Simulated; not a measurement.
# Sb2Cd2Br2S4, PBE: a self-consistent calculation at fixed positions

Program: an electronic-structure code (development build), plane waves with its own PAW datasets. The cell is strained, with displaced atoms. It was generated, and needn't be a real material.

## Input

Lengths are in Å, energies in eV and positions fractional. Keys for the starting density, mixing and convergence are left out.

```yaml
crystal:
  lattice:
    - [0.009834, 3.903871, 0.010847]
    - [6.402734, -1.935752, -0.018649]
    - [0.205124, -0.026184, -9.611907]
  atoms:
    - { symbol: Sb, position: [0.32781, 0.562052, 0.296995] }
    - { symbol: Sb, position: [0.743864, 0.446987, 0.695303] }
    - { symbol: Cd, position: [0.979189, 0.053262, 0.994902] }
    - { symbol: Cd, position: [0.049135, 0.983821, 0.500898] }
    - { symbol: Br, position: [0.298757, 0.704663, 0.939292] }
    - { symbol: Br, position: [0.634827, 0.282208, 0.04429] }
    - { symbol: S, position: [0.379758, 0.71377, 0.554956] }
    - { symbol: S, position: [0.647304, 0.329249, 0.45358] }
    - { symbol: S, position: [0.968398, 0.878516, 0.247641] }
    - { symbol: S, position: [0.056013, 0.184198, 0.724922] }
kpoints:
  mp_grid: { grid: [5, 3, 2], shift: [0.5, 0.5, 0.5] }
magnetization:
  spin_polarized: false
scf:
  occupations: { method: fermi_dirac }
  lower_state_search: "off"
hamiltonian:
  pseudopotentials: { kind: paw }
  xc: pbe
basis:
  ecutwfc: 420
```

## Result

- Free energy: -38656.3321 eV per cell, -3865.6332 eV per atom (its zero depends on the PAW datasets)
- Energy extrapolated to zero smearing: -38656.3320 eV per cell
- Valence electrons: 108
- k-points at the start of the run: 15
- Spin: not polarised

Electrons near each atom are the smooth valence density's integral over a sphere (radii in Å: Sb 1.40, Cd 1.40, Br 1.40, S 1.32). The spheres may overlap, only waves up to 11 Å⁻¹ are summed, and the values aren't ionic charges.

| Atom | Electrons |
|---|---|
| Sb 1 | 12.78 |
| Sb 2 | 12.98 |
| Cd 3 | 18.76 |
| Cd 4 | 18.71 |
| Br 5 | 6.04 |
| Br 6 | 6.23 |
| S 7 | 5.29 |
| S 8 | 5.33 |
| S 9 | 5.22 |
| S 10 | 5.38 |

Long-wave Fourier components of the smooth valence density, as the integral over the cell of the density times exp(-iG·r), in electrons:

| h k l | d, Å | Re | Im |
|---|---|---|---|
| 0 0 1 | 9.611 | -7.94 | 1.36 |
| 0 1 0 | 6.406 | 10.1 | -4.02 |
| 0 1 1 | 5.389 | 16.5 | -8.28 |
| 0 1 -1 | 5.274 | -2.99 | -6.22 |
| 0 0 2 | 4.806 | 21.1 | -1.01 |
| 0 1 2 | 3.888 | 32.0 | -3.70 |
| 0 1 -2 | 3.802 | 43.3 | -4.26 |
| 1 0 0 | 3.740 | 22.6 | -2.37 |
| 1 -1 0 | 3.729 | 22.0 | 0.69 |
| 1 -1 -1 | 3.491 | -12.6 | 15.9 |
| 1 0 1 | 3.487 | -9.88 | 9.18 |
| 1 0 -1 | 3.483 | 14.5 | 0.38 |
| 1 -1 1 | 3.462 | 8.43 | 7.38 |
| 0 0 3 | 3.204 | 16.2 | 3.78 |

This state isn't known to be the ground state.
